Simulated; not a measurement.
# MnRu2Sn, HSE06: a self-consistent calculation at fixed positions

Program: an electronic-structure code (development build), plane waves with its own PAW datasets. The cell is a known structure type with other elements put in, then strained and with its atoms displaced. It was generated, and needn't be a real material.

## Input

Lengths are in Å, energies in eV and positions fractional. Keys for the starting density, mixing and convergence are left out.

```yaml
crystal:
  lattice:
    - [-0.026973, 3.155489, 2.961921]
    - [3.263018, -0.126627, 3.061575]
    - [3.1728, 3.164926, -0.036409]
  atoms:
    - { symbol: Mn, position: [0.996188, 0.962431, 0.959799], spin: 4.5 }
    - { symbol: Ru, position: [0.377135, 0.102909, 0.221268], spin: 2.0 }
    - { symbol: Ru, position: [0.789295, 0.737589, 0.754944], spin: 2.0 }
    - { symbol: Sn, position: [0.555024, 0.505695, 0.473769] }
kpoints:
  mp_grid: { grid: [3, 3, 3], shift: [0, 0, 0] }
magnetization:
  spin_polarized: true
scf:
  occupations: { method: fermi_dirac }
hamiltonian:
  pseudopotentials: { kind: paw }
  xc: hse06
basis:
  ecutwfc: 420
```

## Result

The hybrid ran on the mesh above. Its free energy and density were then corrected to a 5×5×5 mesh, by adding the change that a PBE run showed between the two meshes.

- Free energy: -21685.2048 eV per cell, -5421.3012 eV per atom (its zero depends on the PAW datasets)
- Valence electrons: 61
- k-points at the start of the run: 14
- Spin: collinear
- Total spin moment of the cell: about 3.4 μB

Electrons near each atom are the smooth valence density's integral over a sphere (radii in Å: Mn 1.40, Ru 1.40, Sn 1.40). The spheres may overlap, only waves up to 11 Å⁻¹ are summed, and the values aren't ionic charges. The spin moments are the program's own, from other spheres that don't overlap.

| Atom | Electrons | Spin moment, μB |
|---|---|---|
| Mn 1 | 14.75 | 3.62 |
| Ru 2 | 15.55 | -0.30 |
| Ru 3 | 15.37 | -0.24 |
| Sn 4 | 12.75 | 0.00 |

Long-wave Fourier components of the smooth valence density, as the integral over the cell of the density times exp(-iG·r), in electrons:

| h k l | d, Å | Re | Im |
|---|---|---|---|
| 0 1 0 | 3.767 | 10.1 | 7.69 |
| 0 0 1 | 3.631 | 4.21 | 1.49 |
| 1 0 0 | 3.608 | -2.76 | 6.57 |
| 1 1 1 | 3.574 | -4.83 | 7.31 |
| 0 1 1 | 3.229 | 3.20 | -3.57 |
| 1 0 1 | 3.220 | 0.59 | 10.3 |
| 1 1 0 | 3.027 | -1.64 | 0.05 |
| 1 -1 0 | 2.322 | 20.1 | -13.1 |
| 0 1 -1 | 2.255 | 26.3 | 4.11 |
| 1 1 2 | 2.240 | 24.8 | 7.10 |
| 1 2 1 | 2.230 | 20.9 | 9.75 |
| 1 0 -1 | 2.188 | 23.3 | -11.7 |
| 2 1 1 | 2.160 | 23.4 | -4.88 |
| 1 -1 1 | 1.978 | -1.26 | 6.24 |

This state isn't known to be the ground state. The atoms' spin moments are those before the correction to the finer mesh.
